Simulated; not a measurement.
# Co2LuB2, PBE: a self-consistent calculation at fixed positions

Program: an electronic-structure code (development build), plane waves with its own PAW datasets. The cell is a known structure type with other elements put in, then strained and with its atoms displaced. It was generated, and needn't be a real material.

## Input

Lengths are in Å, energies in eV and positions fractional. Keys for the starting density, mixing and convergence are left out.

```yaml
crystal:
  lattice:
    - [0.005937, 3.49779, -0.000801]
    - [3.494171, 0.005937, -0.008623]
    - [1.761706, 1.752946, -4.703906]
  atoms:
    - { symbol: Co, position: [0.763262, 0.223284, 0.505417] }
    - { symbol: Co, position: [0.257073, 0.749329, 0.496938] }
    - { symbol: Lu, position: [0.012657, 0.018016, 0.984428] }
    - { symbol: B, position: [0.384161, 0.360822, 0.252931] }
    - { symbol: B, position: [0.641734, 0.626654, 0.745943] }
kpoints:
  mp_grid: { grid: [6, 6, 4], shift: [0.5, 0.0, 0.0] }
magnetization:
  spin_polarized: false
scf:
  occupations: { method: fermi_dirac }
  lower_state_search: "off"
hamiltonian:
  pseudopotentials: { kind: paw }
  xc: pbe
basis:
  ecutwfc: 420
```

## Result

- Free energy: -25299.1881 eV per cell, -5059.8376 eV per atom (its zero depends on the PAW datasets)
- Energy extrapolated to zero smearing: -25299.1442 eV per cell
- Valence electrons: 65
- k-points at the start of the run: 72
- Spin: not polarised

Electrons near each atom are the smooth valence density's integral over a sphere (radii in Å: Co 1.39, Lu 1.40, B 1.15). The spheres may overlap, only waves up to 11 Å⁻¹ are summed, and the values aren't ionic charges.

| Atom | Electrons |
|---|---|
| Co 1 | 17.39 |
| Co 2 | 17.37 |
| Lu 3 | 22.97 |
| B 4 | 2.87 |
| B 5 | 2.93 |

Long-wave Fourier components of the smooth valence density, as its integral over the cell times exp(-iG·r), in electrons:

| h k l | d, Å | Re | Im |
|---|---|---|---|
| 0 0 1 | 4.699 | -9.06 | 2.28 |
| 0 1 1 | 3.280 | 14.3 | -0.51 |
| 1 0 1 | 3.279 | 14.6 | 0.59 |
| 1 0 0 | 3.278 | 16.4 | -1.28 |
| 0 1 0 | 3.270 | 18.0 | -1.94 |
| 1 1 1 | 2.476 | -5.52 | -1.85 |
| 1 -1 0 | 2.468 | -5.12 | 3.62 |
| 0 0 2 | 2.350 | 34.1 | 2.48 |
| 0 1 2 | 2.338 | 16.2 | 1.28 |
| 1 0 2 | 2.334 | 17.1 | 1.45 |
| 1 0 -1 | 2.333 | 15.6 | -2.65 |
| 0 1 -1 | 2.327 | 13.0 | -3.19 |
| 1 1 2 | 2.194 | 34.3 | 0.20 |
| 1 -1 -1 | 2.188 | 33.9 | -3.79 |

This state isn't known to be the ground state.
